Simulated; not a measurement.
# F6ReK2, PBE: a self-consistent calculation at fixed positions

Program: an electronic-structure code (development build), plane waves with its own PAW datasets. The cell is strained, with displaced atoms. It was generated, and needn't be a real material.

## Input

Lengths are in Å, energies in eV and positions fractional. Keys for the starting density, mixing and convergence are left out.

```yaml
crystal:
  lattice:
    - [2.816373, 5.048256, 0.01209]
    - [-2.859136, 5.072946, 0.054738]
    - [-0.03345, 0.030261, 4.642666]
  atoms:
    - { symbol: F, position: [0.181984, 0.666917, 0.789285] }
    - { symbol: F, position: [0.178951, 0.174344, 0.78692] }
    - { symbol: F, position: [0.689026, 0.17131, 0.753563] }
    - { symbol: F, position: [0.854005, 0.30742, 0.200756] }
    - { symbol: F, position: [0.30506, 0.839849, 0.248762] }
    - { symbol: F, position: [0.831752, 0.833879, 0.25559] }
    - { symbol: Re, position: [0.028083, 0.997143, 0.987243] }
    - { symbol: K, position: [0.353081, 0.313767, 0.323467] }
    - { symbol: K, position: [0.653882, 0.658297, 0.662346] }
kpoints:
  mp_grid: { grid: [4, 4, 4], shift: [0.5, 0.0, 0.5] }
magnetization:
  spin_polarized: false
scf:
  occupations: { method: fermi_dirac }
  lower_state_search: "off"
hamiltonian:
  pseudopotentials: { kind: paw }
  xc: pbe
basis:
  ecutwfc: 420
```

## Result

- Free energy: -18797.5522 eV per cell, -2088.6169 eV per atom (its zero depends on the PAW datasets)
- Energy extrapolated to zero smearing: -18797.3614 eV per cell
- Valence electrons: 75
- k-points at the start of the run: 32
- Spin: not polarised

Electrons near each atom are the smooth valence density's integral over a sphere (radii in Å: F 0.96, Re 1.40, K 1.40). The spheres may overlap, only waves up to 11 Å⁻¹ are summed, and the values aren't ionic charges.

| Atom | Electrons |
|---|---|
| F 1 | 6.76 |
| F 2 | 6.76 |
| F 3 | 6.73 |
| F 4 | 6.79 |
| F 5 | 6.81 |
| F 6 | 6.68 |
| Re 7 | 14.62 |
| K 8 | 7.83 |
| K 9 | 7.84 |

Long-wave Fourier components of the smooth valence density, as the integral over the cell of the density times exp(-iG·r), in electrons:

| h k l | d, Å | Re | Im |
|---|---|---|---|
| 1 1 0 | 5.060 | 13.4 | -2.05 |
| 0 1 0 | 4.968 | 12.3 | -1.17 |
| 1 0 0 | 4.932 | 11.1 | -2.76 |
| 0 0 1 | 4.642 | 9.46 | 0.53 |
| 1 1 1 | 3.443 | 12.7 | -0.91 |
| 0 1 1 | 3.425 | 12.3 | -3.35 |
| 1 1 -1 | 3.399 | 12.3 | -3.92 |
| 1 0 -1 | 3.391 | 12.9 | -2.55 |
| 1 0 1 | 3.370 | 15.1 | -3.85 |
| 0 1 -1 | 3.360 | 9.25 | -0.40 |
| 1 2 0 | 2.911 | 6.79 | 0.23 |
| 2 1 0 | 2.889 | 6.66 | -2.73 |
| 1 -1 0 | 2.837 | 6.73 | -1.13 |
| 2 2 0 | 2.530 | -8.41 | -2.04 |

This state isn't known to be the ground state.
